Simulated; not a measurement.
# Cl4, r2SCAN: a self-consistent calculation at fixed positions

Program: an electronic-structure code (development build), plane waves with its own PAW datasets. The cell is a known structure type with other elements put in, at an estimated volume. It was generated, and needn't be a real material.

## Input

Lengths are in Å, energies in eV and positions fractional. Keys for the starting density, mixing and convergence are left out.

```yaml
crystal:
  lattice:
    - [-3.161341, 0.0, 2.123359]
    - [0.0, -8.265934, 0.0]
    - [3.161341, 0.0, 2.123359]
  atoms:
    - { symbol: Cl, position: [0.135, 0.89, 0.135] }
    - { symbol: Cl, position: [0.635, 0.61, 0.635] }
    - { symbol: Cl, position: [0.865, 0.11, 0.865] }
    - { symbol: Cl, position: [0.365, 0.39, 0.365] }
kpoints:
  mp_grid: { grid: [5, 2, 5], shift: [0.0, 0.5, 0.0] }
magnetization:
  spin_polarized: false
scf:
  occupations: { method: gaussian, width: 0.0115 }
  lower_state_search: "off"
hamiltonian:
  pseudopotentials: { kind: paw }
  xc: r2scan
basis:
  ecutwfc: 500
```

## Result

- Free energy: -4334.2391 eV per cell, -1083.5598 eV per atom (its zero depends on the PAW datasets)
- Energy extrapolated to zero smearing: -4334.2391 eV per cell
- Valence electrons: 28
- k-points at the start of the run: 9
- Spin: not polarised

Electrons near each atom are the smooth valence density's integral over a sphere (radii in Å: Cl 1.28). The spheres may overlap, only waves up to 11 Å⁻¹ are summed, and the values aren't ionic charges.

| Atom | Electrons |
|---|---|
| Cl 1 | 6.05 |
| Cl 2 | 6.05 |
| Cl 3 | 6.05 |
| Cl 4 | 6.05 |

Long-wave Fourier components of the smooth valence density, as its integral over the cell times exp(-iG·r), in electrons:

| h k l | d, Å | Re | Im |
|---|---|---|---|
| 0 2 0 | 4.133 | 3.63 | 0.00 |
| 1 1 0 | 3.243 | 7.53 | 0.00 |
| 1 -1 0 | 3.243 | 7.53 | 0.00 |
| 0 1 1 | 3.243 | 7.53 | 0.00 |
| 0 1 -1 | 3.243 | 7.53 | 0.00 |
| 1 0 -1 | 3.161 | 14.1 | 0.00 |
| 0 2 1 | 2.682 | 8.42 | 0.00 |
| 0 2 -1 | 2.682 | -8.42 | 0.00 |
| 1 2 0 | 2.682 | 8.42 | 0.00 |
| 1 -2 0 | 2.682 | -8.42 | 0.00 |
| 1 2 -1 | 2.511 | 1.96 | 0.00 |
| 1 -2 -1 | 2.511 | 1.96 | 0.00 |
| 1 3 0 | 2.171 | -2.70 | 0.00 |
| 1 -3 0 | 2.171 | -2.70 | 0.00 |

This state isn't known to be the ground state.
